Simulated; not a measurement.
# Be2H2F4, r2SCAN: a self-consistent calculation at fixed positions

Program: an electronic-structure code (development build), plane waves with its own PAW datasets. The cell is a known structure type with other elements put in, then strained and with its atoms displaced. It was generated, and needn't be a real material.

## Input

Lengths are in Å, energies in eV and positions fractional. Keys for the starting density, mixing and convergence are left out.

```yaml
crystal:
  lattice:
    - [-2.290984, 2.344028, 2.697078]
    - [2.381204, -2.369638, 2.793517]
    - [2.397013, 2.475667, -2.7184]
  atoms:
    - { symbol: Be, position: [0.24186, 0.229963, 0.992619] }
    - { symbol: Be, position: [0.781949, 0.77479, 0.015701] }
    - { symbol: H, position: [0.518889, 0.980613, 0.518854] }
    - { symbol: H, position: [0.03315, 0.491081, 0.49109] }
    - { symbol: F, position: [0.688636, 0.161625, 0.785974] }
    - { symbol: F, position: [0.106369, 0.350631, 0.479206] }
    - { symbol: F, position: [0.342728, 0.863272, 0.21543] }
    - { symbol: F, position: [0.842329, 0.629212, 0.499182] }
kpoints:
  mp_grid: { grid: [5, 5, 5], shift: [0.5, 0.0, 0.5] }
magnetization:
  spin_polarized: false
scf:
  occupations: { method: fermi_dirac }
  lower_state_search: "off"
hamiltonian:
  pseudopotentials: { kind: paw }
  xc: r2scan
basis:
  ecutwfc: 500
```

## Result

- Free energy: -3448.0287 eV per cell, -431.0036 eV per atom (its zero depends on the PAW datasets)
- Energy extrapolated to zero smearing: -3448.0083 eV per cell
- Valence electrons: 34
- k-points at the start of the run: 63
- Spin: not polarised

Electrons near each atom are the smooth valence density's integral over a sphere (radii in Å: Be 1.31, H 0.66, F 0.96). The spheres may overlap, only waves up to 11 Å⁻¹ are summed, and the values aren't ionic charges.

| Atom | Electrons |
|---|---|
| Be 1 | 1.24 |
| Be 2 | 1.25 |
| H 3 | 1.43 |
| H 4 | 2.46 |
| F 5 | 6.91 |
| F 6 | 7.10 |
| F 7 | 6.85 |
| F 8 | 6.87 |

Long-wave Fourier components of the smooth valence density, as its integral over the cell times exp(-iG·r), in electrons:

| h k l | d, Å | Re | Im |
|---|---|---|---|
| 0 1 0 | 3.661 | -0.49 | -0.95 |
| 0 1 -1 | 3.638 | 0.53 | 0.39 |
| 1 0 0 | 3.602 | 2.43 | 1.80 |
| 1 0 -1 | 3.545 | 1.46 | -1.44 |
| 0 0 1 | 3.468 | -8.97 | -0.74 |
| 1 -1 0 | 3.317 | -9.72 | 0.56 |
| 1 1 -1 | 2.744 | 20.8 | -0.13 |
| 1 -1 1 | 2.408 | -3.06 | -0.23 |
| 1 -1 -1 | 2.386 | -1.47 | -0.27 |
| 1 1 0 | 2.169 | -5.50 | -2.55 |
| 0 2 -1 | 2.146 | -8.16 | 1.13 |
| 1 1 -2 | 2.135 | -9.38 | -0.68 |
| 2 0 -1 | 2.084 | -7.00 | 2.01 |
| 0 1 1 | 2.041 | 12.4 | 0.12 |

This state isn't known to be the ground state.
